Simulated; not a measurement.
# Rb4I12Pd2Br, r2SCAN: a self-consistent calculation at fixed positions

Program: an electronic-structure code (development build), plane waves with its own PAW datasets. The cell is a crystal's, with a point defect. It was generated, and needn't be a real material.

## Input

Lengths are in Å, energies in eV and positions fractional. Keys for the starting density, mixing and convergence are left out.

```yaml
crystal:
  lattice:
    - [-5.882976, -0.17891, 5.694326]
    - [5.467636, -0.10829, 5.278987]
    - [0.07062, 11.058574, -0.2872]
  atoms:
    - { symbol: Rb, position: [0.999225, 0.533859, 0.23107] }
    - { symbol: Rb, position: [0.504708, 0.99405, 0.734816] }
    - { symbol: Rb, position: [0.999911, 0.502787, 0.771079] }
    - { symbol: Rb, position: [0.515532, 0.992974, 0.254121] }
    - { symbol: I, position: [0.228859, 0.241688, 0.983074] }
    - { symbol: I, position: [0.748839, 0.711212, 0.48828] }
    - { symbol: I, position: [0.280141, 0.267716, 0.502571] }
    - { symbol: I, position: [0.762382, 0.774905, 0.98443] }
    - { symbol: I, position: [0.274963, 0.747286, 0.487918] }
    - { symbol: I, position: [0.745731, 0.245039, 0.985334] }
    - { symbol: I, position: [0.250304, 0.738788, 0.002727] }
    - { symbol: I, position: [0.745121, 0.244148, 0.484719] }
    - { symbol: I, position: [0.00475, 0.006786, 0.241388] }
    - { symbol: I, position: [0.495411, 0.505181, 0.742128] }
    - { symbol: I, position: [0.997846, 0.975069, 0.752771] }
    - { symbol: I, position: [0.512322, 0.482122, 0.288494] }
    - { symbol: Pd, position: [0.987488, 0.011285, 0.006934] }
    - { symbol: Pd, position: [0.50083, 0.508222, 0.504075] }
    - { symbol: Br, position: [0.516066, 0.566399, 0.044289] }
kpoints:
  mp_grid: { grid: [3, 3, 2], shift: [0.0, 0.0, 0.5] }
magnetization:
  spin_polarized: false
scf:
  occupations: { method: fermi_dirac, width: 0.0474 }
  lower_state_search: "off"
hamiltonian:
  pseudopotentials: { kind: paw }
  xc: r2scan
basis:
  ecutwfc: 500
```

## Result

- Free energy: -120224.8910 eV per cell, -6327.6258 eV per atom (its zero depends on the PAW datasets)
- Energy extrapolated to zero smearing: -120224.8678 eV per cell
- Valence electrons: 283
- k-points at the start of the run: 9
- Spin: not polarised

Electrons near each atom are the smooth valence density's integral over a sphere (radii in Å: Rb 1.40, I 1.40, Pd 1.40, Br 1.40). The spheres may overlap, only waves up to 11 Å⁻¹ are summed, and the values aren't ionic charges.

| Atom | Electrons |
|---|---|
| Rb 1 | 7.44 |
| Rb 2 | 7.44 |
| Rb 3 | 7.45 |
| Rb 4 | 7.45 |
| I 5 | 15.13 |
| I 6 | 15.16 |
| I 7 | 15.15 |
| I 8 | 15.18 |
| I 9 | 15.11 |
| I 10 | 15.10 |
| I 11 | 15.08 |
| I 12 | 15.07 |
| I 13 | 15.13 |
| I 14 | 15.16 |
| I 15 | 15.06 |
| I 16 | 15.26 |
| Pd 17 | 17.37 |
| Pd 18 | 17.64 |
| Br 19 | 6.15 |

Long-wave Fourier components of the smooth valence density, as its integral over the cell times exp(-iG·r), in electrons:

| h k l | d, Å | Re | Im |
|---|---|---|---|
| 0 0 1 | 11.047 | 3.66 | -0.82 |
| 1 0 0 | 8.176 | -9.22 | 4.10 |
| 0 1 0 | 7.593 | -7.97 | 4.31 |
| 1 0 -1 | 6.720 | 41.9 | 0.65 |
| 1 0 1 | 6.434 | 45.1 | 1.42 |
| 0 1 -1 | 6.345 | 37.6 | 0.90 |
| 0 1 1 | 6.174 | 36.8 | 0.80 |
| 1 -1 0 | 5.663 | 65.9 | 2.34 |
| 0 0 2 | 5.523 | 66.3 | 12.9 |
| 1 1 0 | 5.470 | 66.8 | 2.44 |
| 1 -1 -1 | 5.059 | 2.54 | 6.26 |
| 1 -1 1 | 5.020 | -0.97 | 10.5 |
| 1 1 -1 | 5.005 | 2.59 | 5.97 |
| 1 1 1 | 4.805 | -2.06 | -3.14 |

This state isn't known to be the ground state.
